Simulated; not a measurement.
# Th2Te2O2, r2SCAN: a self-consistent calculation at fixed positions

Program: an electronic-structure code (development build), plane waves with its own PAW datasets. The cell is strained, with displaced atoms. It was generated, and needn't be a real material.

## Input

Lengths are in Å, energies in eV and positions fractional. Keys for the starting density, mixing and convergence are left out.

```yaml
crystal:
  lattice:
    - [4.174136, -0.072284, -0.064591]
    - [-0.072284, 4.253539, 0.032294]
    - [-0.11811, 0.059053, 7.622561]
  atoms:
    - { symbol: Th, position: [0.225402, 0.241154, 0.167961] }
    - { symbol: Th, position: [0.743999, 0.750509, 0.826641] }
    - { symbol: Te, position: [0.239836, 0.248778, 0.636279] }
    - { symbol: Te, position: [0.746406, 0.768069, 0.3684] }
    - { symbol: O, position: [0.749045, 0.251171, 0.994397] }
    - { symbol: O, position: [0.252239, 0.751595, 0.000941] }
kpoints:
  mp_grid: { grid: [4, 4, 3], shift: [0.5, 0.5, 0.5] }
magnetization:
  spin_polarized: false
scf:
  occupations: { method: methfessel_paxton, width: 0.1141 }
  lower_state_search: "off"
hamiltonian:
  pseudopotentials: { kind: paw }
  xc: r2scan
basis:
  ecutwfc: 500
```

## Result

- Free energy: -41627.8310 eV per cell, -6937.9718 eV per atom (its zero depends on the PAW datasets)
- Energy extrapolated to zero smearing: -41627.8310 eV per cell
- Valence electrons: 68
- k-points at the start of the run: 24
- Spin: not polarised

Electrons near each atom are the smooth valence density's integral over a sphere (radii in Å: Th 1.40, Te 1.40, O 0.95). The spheres may overlap, only waves up to 11 Å⁻¹ are summed, and the values aren't ionic charges.

| Atom | Electrons |
|---|---|
| Th 1 | 8.44 |
| Th 2 | 8.43 |
| Te 3 | 14.26 |
| Te 4 | 14.25 |
| O 5 | 5.73 |
| O 6 | 5.72 |

Long-wave Fourier components of the smooth valence density, as its integral over the cell times exp(-iG·r), in electrons:

| h k l | d, Å | Re | Im |
|---|---|---|---|
| 0 0 1 | 7.619 | 1.38 | 0.61 |
| 0 1 0 | 4.251 | 1.86 | -0.07 |
| 1 0 0 | 4.171 | 1.11 | 0.09 |
| 0 0 2 | 3.810 | 1.38 | 0.17 |
| 0 1 1 | 3.736 | 6.53 | -1.48 |
| 1 0 -1 | 3.707 | -7.02 | -0.20 |
| 0 1 -1 | 3.690 | -8.03 | 0.77 |
| 1 0 1 | 3.612 | 6.94 | -0.55 |
| 1 -1 0 | 3.029 | 17.5 | 2.33 |
| 1 1 0 | 2.928 | -16.5 | -0.82 |
| 0 1 2 | 2.858 | -23.5 | 1.14 |
| 1 0 -2 | 2.857 | 23.6 | 1.63 |
| 1 -1 -1 | 2.847 | -18.1 | -1.13 |
| 0 1 -2 | 2.817 | 22.7 | -0.45 |

This state isn't known to be the ground state.
